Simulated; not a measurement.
# Cu2Te4Ga2, PBE: a self-consistent calculation at fixed positions

Program: an electronic-structure code (development build), plane waves with its own PAW datasets. The cell is strained, with displaced atoms. It was generated, and needn't be a real material.

## Input

Lengths are in Å, energies in eV and positions fractional. Keys for the starting density, mixing and convergence are left out.

```yaml
crystal:
  lattice:
    - [0.054923, 6.208868, 0.145469]
    - [6.037212, 0.054923, -0.00512]
    - [3.051154, 2.987373, -6.020774]
  atoms:
    - { symbol: Cu, position: [0.956766, 0.987787, 0.024165] }
    - { symbol: Cu, position: [0.729472, 0.252853, 0.487465] }
    - { symbol: Te, position: [0.374184, 0.413779, 0.750217] }
    - { symbol: Te, position: [0.62773, 0.145752, 0.249532] }
    - { symbol: Te, position: [0.863067, 0.855771, 0.746014] }
    - { symbol: Te, position: [0.142805, 0.66121, 0.242833] }
    - { symbol: Ga, position: [0.474805, 0.462577, 0.021907] }
    - { symbol: Ga, position: [0.272413, 0.763944, 0.459636] }
kpoints:
  mp_grid: { grid: [3, 4, 3], shift: [0.0, 0.0, 0.5] }
magnetization:
  spin_polarized: false
scf:
  occupations: { method: fermi_dirac }
  lower_state_search: "off"
hamiltonian:
  pseudopotentials: { kind: paw }
  xc: pbe
basis:
  ecutwfc: 420
```

## Result

- Free energy: -48736.7760 eV per cell, -6092.0970 eV per atom (its zero depends on the PAW datasets)
- Energy extrapolated to zero smearing: -48736.7755 eV per cell
- Valence electrons: 128
- k-points at the start of the run: 19
- Spin: not polarised

Electrons near each atom are the smooth valence density's integral over a sphere (radii in Å: Cu 1.40, Te 1.40, Ga 1.40). The spheres may overlap, only waves up to 11 Å⁻¹ are summed, and the values aren't ionic charges.

| Atom | Electrons |
|---|---|
| Cu 1 | 18.36 |
| Cu 2 | 18.40 |
| Te 3 | 14.22 |
| Te 4 | 14.32 |
| Te 5 | 14.10 |
| Te 6 | 14.26 |
| Ga 7 | 12.18 |
| Ga 8 | 12.17 |

Long-wave Fourier components of the smooth valence density, as the integral over the cell of the density times exp(-iG·r), in electrons:

| h k l | d, Å | Re | Im |
|---|---|---|---|
| 0 0 1 | 6.086 | 0.44 | -8.40 |
| 1 0 0 | 5.635 | 0.10 | 8.72 |
| 1 0 1 | 5.424 | 6.87 | -4.33 |
| 0 1 1 | 5.413 | 3.48 | -0.24 |
| 0 1 0 | 5.403 | 4.87 | -3.02 |
| 1 1 1 | 4.365 | -0.39 | -2.53 |
| 1 -1 0 | 4.288 | -0.35 | 0.19 |
| 1 1 0 | 3.601 | 54.7 | 50.6 |
| 1 -1 -1 | 3.563 | 53.3 | -38.5 |
| 1 1 2 | 3.495 | 45.4 | -32.7 |
| 1 0 -1 | 3.471 | 10.6 | -3.73 |
| 1 -1 1 | 3.450 | 44.2 | 45.4 |
| 0 1 2 | 3.371 | 6.42 | -12.7 |
| 0 1 -1 | 3.364 | 6.10 | 9.67 |

This state isn't known to be the ground state.
